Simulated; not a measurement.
# S8Re4, a composed functional: a self-consistent calculation at fixed positions

Program: an electronic-structure code (development build), plane waves with its own PAW datasets. The cell is a known structure type with other elements put in, at an estimated volume. It was generated, and needn't be a real material.

## Input

Lengths are in Å, energies in eV and positions fractional. Keys for the starting density, mixing and convergence are left out.

```yaml
crystal:
  lattice:
    - [6.38917486, 0.0, 0.0]
    - [-3.03919647, 5.49643162, 0.0]
    - [-0.20328119, -1.99304976, 6.07898202]
  atoms:
    - { symbol: S, position: [0.36, 0.4875, 0.2228] }
    - { symbol: S, position: [0.64, 0.5125, 0.7772] }
    - { symbol: Re, position: [0.302, 0.3038, 0.4937] }
    - { symbol: Re, position: [0.698, 0.6962, 0.5063] }
    - { symbol: S, position: [0.362, 0.983, 0.222] }
    - { symbol: S, position: [0.638, 0.017, 0.778] }
    - { symbol: S, position: [0.1221, 0.9893, 0.7089] }
    - { symbol: S, position: [0.8779, 0.0107, 0.2911] }
    - { symbol: S, position: [0.1221, 0.4893, 0.7089] }
    - { symbol: S, position: [0.8779, 0.5107, 0.2911] }
    - { symbol: Re, position: [0.3027, 0.7474, 0.4943] }
    - { symbol: Re, position: [0.6973, 0.2526, 0.5057] }
kpoints:
  mp_grid: { grid: [4, 4, 3], shift: [0.0, 0.0, 0.0] }
magnetization:
  spin_polarized: false
scf:
  occupations: { method: fermi_dirac }
  lower_state_search: "off"
hamiltonian:
  pseudopotentials: { kind: paw }
  xc: { exchange: { rpbe: 0.71, slater: 0.29 }, correlation: pbe }
basis:
  ecutwfc: 420
```

## Result

- Free energy: -50233.6299 eV per cell, -4186.1358 eV per atom (its zero depends on the PAW datasets)
- Energy extrapolated to zero smearing: -50233.6274 eV per cell
- Valence electrons: 108
- k-points at the start of the run: 26
- Spin: not polarised

Electrons near each atom are the smooth valence density's integral over a sphere (radii in Å: S 1.32, Re 1.40). The spheres may overlap, only waves up to 11 Å⁻¹ are summed, and the values aren't ionic charges.

| Atom | Electrons |
|---|---|
| S 1 | 5.76 |
| S 2 | 5.76 |
| Re 3 | 14.23 |
| Re 4 | 14.23 |
| S 5 | 5.43 |
| S 6 | 5.43 |
| S 7 | 5.39 |
| S 8 | 5.39 |
| S 9 | 5.66 |
| S 10 | 5.66 |
| Re 11 | 14.13 |
| Re 12 | 14.13 |

Long-wave Fourier components of the smooth valence density, as its integral over the cell times exp(-iG·r), in electrons:

| h k l | d, Å | Re | Im |
|---|---|---|---|
| 0 0 1 | 6.079 | -52.4 | 0.00 |
| 1 0 0 | 5.495 | -14.4 | 0.00 |
| 1 -1 0 | 5.402 | 1.26 | 0.00 |
| 0 1 0 | 5.223 | -8.36 | 0.00 |
| 0 1 -1 | 4.762 | 7.96 | 0.00 |
| 1 0 -1 | 4.512 | 12.6 | 0.00 |
| 1 -1 1 | 4.353 | -0.87 | 0.00 |
| 1 -1 -1 | 3.782 | -1.76 | 0.00 |
| 1 0 1 | 3.747 | 6.49 | 0.00 |
| 0 1 1 | 3.464 | 6.81 | 0.00 |
| 2 -1 0 | 3.192 | 5.86 | 0.00 |
| 1 1 -1 | 3.136 | -3.10 | 0.00 |
| 1 1 0 | 3.082 | 2.99 | 0.00 |
| 0 1 -2 | 3.076 | -6.00 | 0.00 |

This state isn't known to be the ground state.
